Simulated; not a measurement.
# P2O8Cd2Li4, a composed functional: a self-consistent calculation at fixed positions

Program: an electronic-structure code (development build), plane waves with its own PAW datasets. The cell is a known structure type with other elements put in, at an estimated volume. It was generated, and needn't be a real material.

## Input

Lengths are in Å, energies in eV and positions fractional. Keys for the starting density, mixing and convergence are left out.

```yaml
crystal:
  lattice:
    - [6.605603, 0.0, 0.0]
    - [0.0, 5.441664, 0.0]
    - [0.0, 0.0, 5.103425]
  atoms:
    - { symbol: P, position: [0.5, 0.187, 0.001] }
    - { symbol: P, position: [0.0, 0.813, 0.501] }
    - { symbol: O, position: [0.5, 0.194, 0.38] }
    - { symbol: O, position: [0.0, 0.806, 0.88] }
    - { symbol: O, position: [0.286, 0.34, 0.893] }
    - { symbol: O, position: [0.214, 0.66, 0.393] }
    - { symbol: O, position: [0.714, 0.34, 0.893] }
    - { symbol: O, position: [0.786, 0.66, 0.393] }
    - { symbol: Cd, position: [0.0, 0.179, 0.0] }
    - { symbol: Cd, position: [0.5, 0.821, 0.5] }
    - { symbol: Li, position: [0.259, 0.333, 0.51] }
    - { symbol: Li, position: [0.241, 0.667, 0.01] }
    - { symbol: Li, position: [0.741, 0.333, 0.51] }
    - { symbol: Li, position: [0.759, 0.667, 0.01] }
    - { symbol: O, position: [0.0, 0.16, 0.441] }
    - { symbol: O, position: [0.5, 0.84, 0.941] }
kpoints:
  mp_grid: { grid: [3, 4, 4], shift: [0.0, 0.5, 0.5] }
magnetization:
  spin_polarized: false
scf:
  occupations: { method: fermi_dirac, width: 0.0947 }
  lower_state_search: "off"
hamiltonian:
  pseudopotentials: { kind: paw }
  xc: { exchange: slater, correlation: pbe }
basis:
  ecutwfc: 420
```

## Result

- Free energy: -22727.9799 eV per cell, -1420.4987 eV per atom (its zero depends on the PAW datasets)
- Energy extrapolated to zero smearing: -22727.9044 eV per cell
- Valence electrons: 110
- k-points at the start of the run: 8
- Spin: not polarised

Electrons near each atom are the smooth valence density's integral over a sphere (radii in Å: P 1.39, O 0.95, Cd 1.40, Li 1.40). The spheres may overlap, only waves up to 11 Å⁻¹ are summed, and the values aren't ionic charges.

| Atom | Electrons |
|---|---|
| P 1 | 5.75 |
| P 2 | 5.75 |
| O 3 | 5.58 |
| O 4 | 5.58 |
| O 5 | 5.67 |
| O 6 | 5.67 |
| O 7 | 5.67 |
| O 8 | 5.67 |
| Cd 9 | 18.90 |
| Cd 10 | 18.90 |
| Li 11 | 3.90 |
| Li 12 | 3.90 |
| Li 13 | 3.90 |
| Li 14 | 3.90 |
| O 15 | 5.54 |
| O 16 | 5.54 |

Long-wave Fourier components of the smooth valence density, as its integral over the cell times exp(-iG·r), in electrons:

| h k l | d, Å | Re | Im |
|---|---|---|---|
| 0 1 0 | 5.442 | 10.6 | 0.00 |
| 1 1 0 | 4.200 | 0.00 | -18.6 |
| 1 -1 0 | 4.200 | 0.00 | 18.6 |
| 1 0 1 | 4.038 | 21.2 | 0.44 |
| 1 0 -1 | 4.038 | 21.2 | -0.44 |
| 0 1 1 | 3.723 | 1.40 | -22.6 |
| 0 1 -1 | 3.723 | -1.40 | -22.6 |
| 2 0 0 | 3.303 | 26.1 | 0.00 |
| 1 1 1 | 3.243 | 10.0 | 1.84 |
| 1 1 -1 | 3.243 | 10.0 | -1.84 |
| 1 -1 1 | 3.243 | 10.0 | 1.84 |
| 1 -1 -1 | 3.243 | 10.0 | -1.84 |
| 2 1 0 | 2.823 | 31.4 | 0.00 |
| 2 -1 0 | 2.823 | 31.4 | 0.00 |

This state isn't known to be the ground state.
